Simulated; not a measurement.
# Nb2H4, a composed functional: a self-consistent calculation at fixed positions

Program: an electronic-structure code (development build), plane waves with its own PAW datasets. The cell is strained, with displaced atoms. It was generated, and needn't be a real material.

## Input

Lengths are in Å, energies in eV and positions fractional. Keys for the starting density, mixing and convergence are left out.

```yaml
crystal:
  lattice:
    - [-2.276585, 4.580448, 2.341991]
    - [2.286514, 0.0445, 2.262921]
    - [2.376789, 2.363214, -0.045775]
  atoms:
    - { symbol: Nb, position: [0.003902, 0.968724, 0.988761] }
    - { symbol: Nb, position: [0.529043, 0.574259, 0.934906] }
    - { symbol: H, position: [0.144469, 0.423197, 0.260044] }
    - { symbol: H, position: [0.604147, 0.846434, 0.264261] }
    - { symbol: H, position: [0.359024, 0.055684, 0.786256] }
    - { symbol: H, position: [0.87143, 0.628883, 0.697576] }
kpoints:
  mp_grid: { grid: [4, 7, 7], shift: [0.5, 0.5, 0.5] }
magnetization:
  spin_polarized: false
scf:
  occupations: { method: fermi_dirac }
  lower_state_search: "off"
hamiltonian:
  pseudopotentials: { kind: paw }
  xc: { exchange: r2scan, correlation: pbe }
basis:
  ecutwfc: 500
```

## Result

- Free energy: -9191.2077 eV per cell, -1531.8680 eV per atom (its zero depends on the PAW datasets)
- Energy extrapolated to zero smearing: -9191.1701 eV per cell
- Valence electrons: 30
- k-points at the start of the run: 98
- Spin: not polarised

Electrons near each atom are the smooth valence density's integral over a sphere (radii in Å: Nb 1.40, H 0.66). The spheres may overlap, only waves up to 11 Å⁻¹ are summed, and the values aren't ionic charges.

| Atom | Electrons |
|---|---|
| Nb 1 | 11.40 |
| Nb 2 | 11.52 |
| H 3 | 0.75 |
| H 4 | 0.78 |
| H 5 | 0.78 |
| H 6 | 0.78 |

Long-wave Fourier components of the smooth valence density, as its integral over the cell times exp(-iG·r), in electrons:

| h k l | d, Å | Re | Im |
|---|---|---|---|
| 1 0 0 | 5.336 | 0.06 | 1.44 |
| 1 0 1 | 2.834 | -0.14 | -1.31 |
| 0 1 1 | 2.805 | 0.07 | 2.21 |
| 0 1 0 | 2.747 | 0.49 | 4.50 |
| 0 0 1 | 2.746 | 11.5 | 2.83 |
| 1 1 1 | 2.675 | 11.9 | -0.03 |
| 2 0 0 | 2.668 | 11.1 | -2.36 |
| 1 -1 0 | 2.608 | 10.6 | 0.37 |
| 1 -1 -1 | 2.326 | 7.23 | -1.95 |
| 2 0 1 | 2.314 | 7.42 | 0.19 |
| 1 1 0 | 2.304 | 6.41 | -2.32 |
| 1 0 -1 | 2.178 | 0.57 | 1.68 |
| 2 1 1 | 2.120 | 0.54 | 2.14 |
| 2 -1 0 | 2.077 | 0.03 | -1.18 |

This state isn't known to be the ground state.
